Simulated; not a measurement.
# H2Hf, PBE: a self-consistent calculation at fixed positions

Program: an electronic-structure code (development build), plane waves with its own PAW datasets. The cell matches entry 2310961 of the Crystallography Open Database, at 0.987 times its volume per atom.

## Input

Lengths are in Å, energies in eV and positions fractional. Keys for the starting density, mixing and convergence are left out.

```yaml
crystal:
  lattice:
    - [-1.731217, 1.731217, 2.170741]
    - [1.731217, -1.731217, 2.170741]
    - [1.731217, 1.731217, -2.170741]
  atoms:
    - { symbol: H, position: [0.75, 0.25, 0.5] }
    - { symbol: H, position: [0.25, 0.75, 0.5] }
    - { symbol: Hf, position: [0.0, 0.0, 0.0] }
kpoints:
  mp_grid: { grid: [7, 7, 7], shift: [0.0, 0.0, 0.0] }
magnetization:
  spin_polarized: false
scf:
  occupations: { method: fermi_dirac }
  lower_state_search: "off"
hamiltonian:
  pseudopotentials: { kind: paw }
  xc: pbe
basis:
  ecutwfc: 420
```

## Result

- Free energy: -15754.5324 eV per cell, -5251.5108 eV per atom (its zero depends on the PAW datasets)
- Energy extrapolated to zero smearing: -15754.5223 eV per cell
- Valence electrons: 28
- k-points at the start of the run: 40
- Spin: not polarised

Electrons near each atom are the smooth valence density's integral over a sphere (radii in Å: H 0.66, Hf 1.40). The spheres may overlap, only waves up to 11 Å⁻¹ are summed, and the values aren't ionic charges.

| Atom | Electrons |
|---|---|
| H 1 | 0.75 |
| H 2 | 0.75 |
| Hf 3 | 24.15 |

Long-wave Fourier components of the smooth valence density, as its integral over the cell times exp(-iG·r), in electrons:

| h k l | d, Å | Re | Im |
|---|---|---|---|
| 0 1 0 | 2.707 | 16.1 | 0.00 |
| 0 1 -1 | 2.707 | 16.1 | 0.00 |
| 1 0 0 | 2.707 | 16.1 | 0.00 |
| 1 0 -1 | 2.707 | 16.1 | 0.00 |
| 0 0 1 | 2.448 | 13.8 | 0.00 |
| 1 -1 0 | 2.448 | 13.8 | 0.00 |
| 1 1 -1 | 2.171 | 12.3 | 0.00 |
| 1 -1 1 | 1.731 | 10.7 | 0.00 |
| 1 -1 -1 | 1.731 | 10.7 | 0.00 |
| 0 2 -1 | 1.624 | 9.75 | 0.00 |
| 1 1 0 | 1.624 | 9.75 | 0.00 |
| 1 1 -2 | 1.624 | 9.75 | 0.00 |
| 2 0 -1 | 1.624 | 9.75 | 0.00 |
| 0 1 -2 | 1.458 | 7.39 | 0.00 |

This state isn't known to be the ground state.
